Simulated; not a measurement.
# Er2Ni2B6, a composed functional: a self-consistent calculation at fixed positions

Program: an electronic-structure code (development build), plane waves with its own PAW datasets. The cell is a known structure type with other elements put in, then strained and with its atoms displaced. It was generated, and needn't be a real material.

## Input

Lengths are in Å, energies in eV and positions fractional. Keys for the starting density, mixing and convergence are left out.

```yaml
crystal:
  lattice:
    - [3.452181, 0.000538, 0.001494]
    - [1.724652, -9.196422, 0.007007]
    - [-0.0015, 0.00235, -3.433277]
  atoms:
    - { symbol: Er, position: [0.313802, 0.327629, 0.512613] }
    - { symbol: Er, position: [0.676066, 0.654218, 0.503381] }
    - { symbol: Ni, position: [0.125449, 0.786008, 0.004523] }
    - { symbol: Ni, position: [0.900699, 0.204498, 0.002591] }
    - { symbol: B, position: [0.068148, 0.890392, 0.498611] }
    - { symbol: B, position: [0.97034, 0.103019, 0.51498] }
    - { symbol: B, position: [0.2123, 0.558394, 0.998717] }
    - { symbol: B, position: [0.798177, 0.429329, 0.996528] }
    - { symbol: B, position: [0.449982, 0.110982, 0.008489] }
    - { symbol: B, position: [0.566367, 0.881872, 0.007679] }
kpoints:
  mp_grid: { grid: [5, 2, 5], shift: [0.0, 0.0, 0.5] }
magnetization:
  spin_polarized: false
scf:
  occupations: { method: methfessel_paxton, width: 0.2261 }
  lower_state_search: "off"
hamiltonian:
  pseudopotentials: { kind: paw }
  xc:
    exchange: { pbe: { weight: 1.0, kappa: 0.836, mu: 0.1768 } }
    correlation: lda
basis:
  ecutwfc: 420
```

## Result

- Free energy: -36871.9750 eV per cell, -3687.1975 eV per atom (its zero depends on the PAW datasets)
- Energy extrapolated to zero smearing: -36871.9613 eV per cell
- Valence electrons: 98
- k-points at the start of the run: 26
- Spin: not polarised

Electrons near each atom are the smooth valence density's integral over a sphere (radii in Å: Er 1.40, Ni 1.38, B 1.15). The spheres may overlap, only waves up to 11 Å⁻¹ are summed, and the values aren't ionic charges.

| Atom | Electrons |
|---|---|
| Er 1 | 20.41 |
| Er 2 | 20.36 |
| Ni 3 | 18.78 |
| Ni 4 | 18.87 |
| B 5 | 2.82 |
| B 6 | 2.87 |
| B 7 | 2.82 |
| B 8 | 2.84 |
| B 9 | 2.86 |
| B 10 | 2.82 |

Long-wave Fourier components of the smooth valence density, as its integral over the cell times exp(-iG·r), in electrons:

| h k l | d, Å | Re | Im |
|---|---|---|---|
| 0 1 0 | 9.197 | -9.36 | -0.99 |
| 0 2 0 | 4.598 | -39.5 | -3.25 |
| 0 0 1 | 3.433 | 0.76 | 0.99 |
| 1 0 0 | 3.393 | 9.72 | -2.48 |
| 1 1 0 | 3.393 | 6.60 | -3.02 |
| 0 1 -1 | 3.218 | 18.9 | 1.94 |
| 0 1 1 | 3.215 | 21.0 | 0.00 |
| 0 3 0 | 3.066 | 6.36 | 3.04 |
| 1 -1 0 | 3.009 | 15.7 | 0.61 |
| 1 2 0 | 3.008 | 18.1 | 4.31 |
| 0 2 -1 | 2.753 | -8.18 | 0.40 |
| 0 2 1 | 2.749 | -9.14 | 0.08 |
| 1 -2 0 | 2.518 | -37.4 | 4.50 |
| 1 3 0 | 2.517 | -34.6 | -2.45 |

This state isn't known to be the ground state.
